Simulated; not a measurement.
# SiH6K2O6, a composed functional: a self-consistent calculation at fixed positions

Program: an electronic-structure code (development build), plane waves with its own PAW datasets. The cell is a known structure type with other elements put in, then strained and with its atoms displaced. It was generated, and needn't be a real material.

## Input

Lengths are in Å, energies in eV and positions fractional. Keys for the starting density, mixing and convergence are left out.

```yaml
crystal:
  lattice:
    - [3.187255, 1.851377, 4.091995]
    - [-3.290276, 1.867788, 4.163628]
    - [-0.037298, -3.867761, 4.193501]
  atoms:
    - { symbol: Si, position: [0.002056, 0.997654, 0.01211] }
    - { symbol: H, position: [0.256876, 0.362658, 0.798383] }
    - { symbol: H, position: [0.800205, 0.225314, 0.374009] }
    - { symbol: H, position: [0.355822, 0.804946, 0.23435] }
    - { symbol: H, position: [0.754228, 0.632597, 0.211378] }
    - { symbol: H, position: [0.200048, 0.771289, 0.640425] }
    - { symbol: H, position: [0.669049, 0.200284, 0.737193] }
    - { symbol: K, position: [0.279545, 0.287578, 0.286525] }
    - { symbol: K, position: [0.692117, 0.7131, 0.736318] }
    - { symbol: O, position: [0.292622, 0.170383, 0.80018] }
    - { symbol: O, position: [0.810923, 0.29563, 0.180915] }
    - { symbol: O, position: [0.165829, 0.81506, 0.31134] }
    - { symbol: O, position: [0.711308, 0.83782, 0.183133] }
    - { symbol: O, position: [0.201439, 0.701584, 0.830951] }
    - { symbol: O, position: [0.834061, 0.208273, 0.687344] }
kpoints:
  mp_grid: { grid: [4, 4, 4], shift: [0.5, 0.5, 0.0] }
magnetization:
  spin_polarized: false
scf:
  occupations: { method: fermi_dirac }
  lower_state_search: "off"
hamiltonian:
  pseudopotentials: { kind: paw }
  xc: { exchange: rpbe, correlation: lyp }
basis:
  ecutwfc: 420
```

## Result

- Free energy: -7246.5969 eV per cell, -483.1065 eV per atom (its zero depends on the PAW datasets)
- Energy extrapolated to zero smearing: -7246.5969 eV per cell
- Valence electrons: 64
- k-points at the start of the run: 32
- Spin: not polarised

Electrons near each atom are the smooth valence density's integral over a sphere (radii in Å: Si 1.40, H 0.66, K 1.40, O 0.95). The spheres may overlap, only waves up to 11 Å⁻¹ are summed, and the values aren't ionic charges.

| Atom | Electrons |
|---|---|
| Si 1 | 3.65 |
| H 2 | 0.91 |
| H 3 | 0.92 |
| H 4 | 1.02 |
| H 5 | 0.84 |
| H 6 | 0.92 |
| H 7 | 1.36 |
| K 8 | 7.87 |
| K 9 | 7.87 |
| O 10 | 5.78 |
| O 11 | 5.78 |
| O 12 | 5.82 |
| O 13 | 5.77 |
| O 14 | 5.78 |
| O 15 | 5.91 |

Long-wave Fourier components of the smooth valence density, as its integral over the cell times exp(-iG·r), in electrons:

| h k l | d, Å | Re | Im |
|---|---|---|---|
| 0 0 1 | 5.249 | 4.35 | 0.08 |
| 0 1 0 | 5.160 | 4.74 | -0.48 |
| 1 0 0 | 5.066 | 4.66 | -0.41 |
| 0 1 1 | 4.238 | -1.36 | 0.95 |
| 1 0 1 | 4.167 | -0.64 | -0.98 |
| 1 1 0 | 4.165 | 0.27 | -1.65 |
| 1 1 1 | 4.148 | 1.59 | 0.37 |
| 0 1 -1 | 3.296 | 2.01 | 2.52 |
| 1 0 -1 | 3.281 | 0.40 | 2.20 |
| 1 -1 0 | 3.238 | 1.64 | 1.08 |
| 1 1 -1 | 2.776 | -4.07 | 0.26 |
| 1 -1 -1 | 2.761 | 0.79 | 0.62 |
| 1 1 2 | 2.761 | -1.14 | 1.25 |
| 1 -1 1 | 2.750 | -0.15 | 0.34 |

This state isn't known to be the ground state.
